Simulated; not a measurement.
# Dy2Cs2Cd2Se6, r2SCAN: a self-consistent calculation at fixed positions

Program: an electronic-structure code (development build), plane waves with its own PAW datasets. The cell is disordered. It was generated, and needn't be a real material.

## Input

Lengths are in Å, energies in eV and positions fractional. Keys for the starting density, mixing and convergence are left out.

```yaml
crystal:
  lattice:
    - [6.557023, 0.452771, -0.230232]
    - [1.446689, 8.631157, -0.757051]
    - [-0.457754, -0.161519, 7.530255]
  atoms:
    - { symbol: Dy, position: [0.114871, 0.338659, 0.923189] }
    - { symbol: Dy, position: [0.770108, 0.02548, 0.521987] }
    - { symbol: Cs, position: [0.429614, 0.654314, 0.72567] }
    - { symbol: Cs, position: [0.95933, 0.439129, 0.423706] }
    - { symbol: Cd, position: [0.380719, 0.566949, 0.23484] }
    - { symbol: Cd, position: [0.534285, 0.039711, 0.899957] }
    - { symbol: Se, position: [0.401087, 0.177127, 0.24742] }
    - { symbol: Se, position: [0.640907, 0.342009, 0.991592] }
    - { symbol: Se, position: [0.930489, 0.772075, 0.196405] }
    - { symbol: Se, position: [0.237739, 0.077294, 0.591035] }
    - { symbol: Se, position: [0.972069, 0.89503, 0.890137] }
    - { symbol: Se, position: [0.053884, 0.052328, 0.211891] }
kpoints:
  mp_grid: { grid: [3, 2, 3], shift: [0.5, 0.5, 0.5] }
magnetization:
  spin_polarized: false
scf:
  occupations: { method: fermi_dirac }
  lower_state_search: standard
hamiltonian:
  pseudopotentials: { kind: paw }
  xc: r2scan
basis:
  ecutwfc: 500
```

## Result

- Free energy: -82010.3949 eV per cell, -6834.1996 eV per atom (its zero depends on the PAW datasets)
- Energy extrapolated to zero smearing: -82009.9823 eV per cell
- Valence electrons: 194
- k-points at the start of the run: 9
- Spin: not polarised

Electrons near each atom are the smooth valence density's integral over a sphere (radii in Å: Dy 1.40, Cs 1.40, Cd 1.40, Se 1.40). The spheres may overlap, only waves up to 11 Å⁻¹ are summed, and the values aren't ionic charges.

| Atom | Electrons |
|---|---|
| Dy 1 | 17.72 |
| Dy 2 | 17.70 |
| Cs 3 | 6.69 |
| Cs 4 | 6.70 |
| Cd 5 | 18.65 |
| Cd 6 | 18.61 |
| Se 7 | 14.92 |
| Se 8 | 14.95 |
| Se 9 | 14.88 |
| Se 10 | 14.91 |
| Se 11 | 14.91 |
| Se 12 | 14.86 |

Long-wave Fourier components of the smooth valence density, as the integral over the cell of the density times exp(-iG·r), in electrons:

| h k l | d, Å | Re | Im |
|---|---|---|---|
| 0 1 0 | 8.498 | 38.6 | -26.1 |
| 0 0 1 | 7.475 | 30.0 | -18.2 |
| 1 0 0 | 6.376 | 6.12 | -11.7 |
| 0 1 -1 | 5.905 | -17.7 | -24.1 |
| 1 1 0 | 5.764 | 2.57 | 28.6 |
| 0 1 1 | 5.359 | -6.83 | 7.89 |
| 1 0 -1 | 5.033 | 7.15 | 3.97 |
| 1 1 -1 | 4.885 | -12.5 | 28.1 |
| 1 0 1 | 4.687 | -11.4 | -2.63 |
| 1 -1 0 | 4.623 | 25.6 | -3.24 |
| 1 1 1 | 4.300 | 13.0 | -2.98 |
| 0 2 0 | 4.249 | 29.3 | -12.9 |
| 1 2 0 | 3.975 | -35.2 | 41.3 |
| 1 -1 1 | 3.933 | -11.7 | -34.8 |

This state isn't known to be the ground state. Spin polarisation was switched off, and a magnetic state may lie much lower.
